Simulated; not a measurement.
# Se2CeCs, a composed functional: a self-consistent calculation at fixed positions

Program: an electronic-structure code (development build), plane waves with its own PAW datasets. The cell is a known structure type with other elements put in, then strained and with its atoms displaced. It was generated, and needn't be a real material.

## Input

Lengths are in Å, energies in eV and positions fractional. Keys for the starting density, mixing and convergence are left out.

```yaml
crystal:
  lattice:
    - [2.21715, 3.769385, -0.000102]
    - [-2.22689, 3.775008, -0.021501]
    - [-2.185183, 1.23779, 7.984949]
  atoms:
    - { symbol: Se, position: [0.223679, 0.588736, 0.685136], spin: 0.0 }
    - { symbol: Se, position: [0.740976, 0.513692, 0.288926], spin: 0.0 }
    - { symbol: Ce, position: [0.504086, 0.985869, 0.529248], spin: 1.0 }
    - { symbol: Cs, position: [0.045767, 0.936976, 0.002901], spin: 0.0 }
kpoints:
  mp_grid: { grid: [5, 5, 3], shift: [0, 0, 0] }
magnetization:
  spin_polarized: true
scf:
  occupations: { method: fermi_dirac }
hamiltonian:
  pseudopotentials: { kind: paw }
  xc: { exchange: pbesol, correlation: pbesol, exx: { coeff: 0.094 } }
basis:
  ecutwfc: 420
```

## Result

- Free energy: -22956.7914 eV per cell, -5739.1978 eV per atom (its zero depends on the PAW datasets)
- Energy extrapolated to zero smearing: -22956.7912 eV per cell
- Valence electrons: 53
- k-points at the start of the run: 38
- Spin: collinear
- Total spin moment of the cell: about 1.0 μB

Electrons near each atom are the smooth valence density's integral over a sphere (radii in Å: Se 1.40, Ce 1.40, Cs 1.40). The spheres may overlap, only waves up to 11 Å⁻¹ are summed, and the values aren't ionic charges. The spin moments are the program's own, from other spheres that don't overlap.

| Atom | Electrons | Spin moment, μB |
|---|---|---|
| Se 1 | 15.23 | -0.01 |
| Se 2 | 15.03 | -0.02 |
| Ce 3 | 9.30 | 0.97 |
| Cs 4 | 6.72 | 0.00 |

Long-wave Fourier components of the smooth valence density, as its integral over the cell times exp(-iG·r), in electrons:

| h k l | d, Å | Re | Im |
|---|---|---|---|
| 0 0 1 | 7.999 | -12.2 | 0.83 |
| 0 0 2 | 3.999 | -9.23 | -5.87 |
| 1 0 0 | 3.780 | -0.69 | -0.94 |
| 0 1 1 | 3.779 | 0.04 | 1.64 |
| 1 1 0 | 3.730 | 2.56 | -0.87 |
| 0 1 0 | 3.663 | -12.8 | 9.74 |
| 1 0 -1 | 3.638 | -13.7 | -0.87 |
| 1 1 1 | 3.593 | -13.9 | 2.80 |
| 1 0 1 | 3.233 | 29.3 | 2.00 |
| 0 1 2 | 3.214 | 28.8 | -3.51 |
| 1 1 -1 | 3.201 | 27.4 | -4.12 |
| 0 1 -1 | 3.012 | 9.07 | -4.66 |
| 1 0 -2 | 2.983 | 10.8 | -2.91 |
| 1 1 2 | 2.958 | 8.39 | 1.09 |

This state isn't known to be the ground state. An open f shell has many self-consistent states, and a run often ends in a higher one.
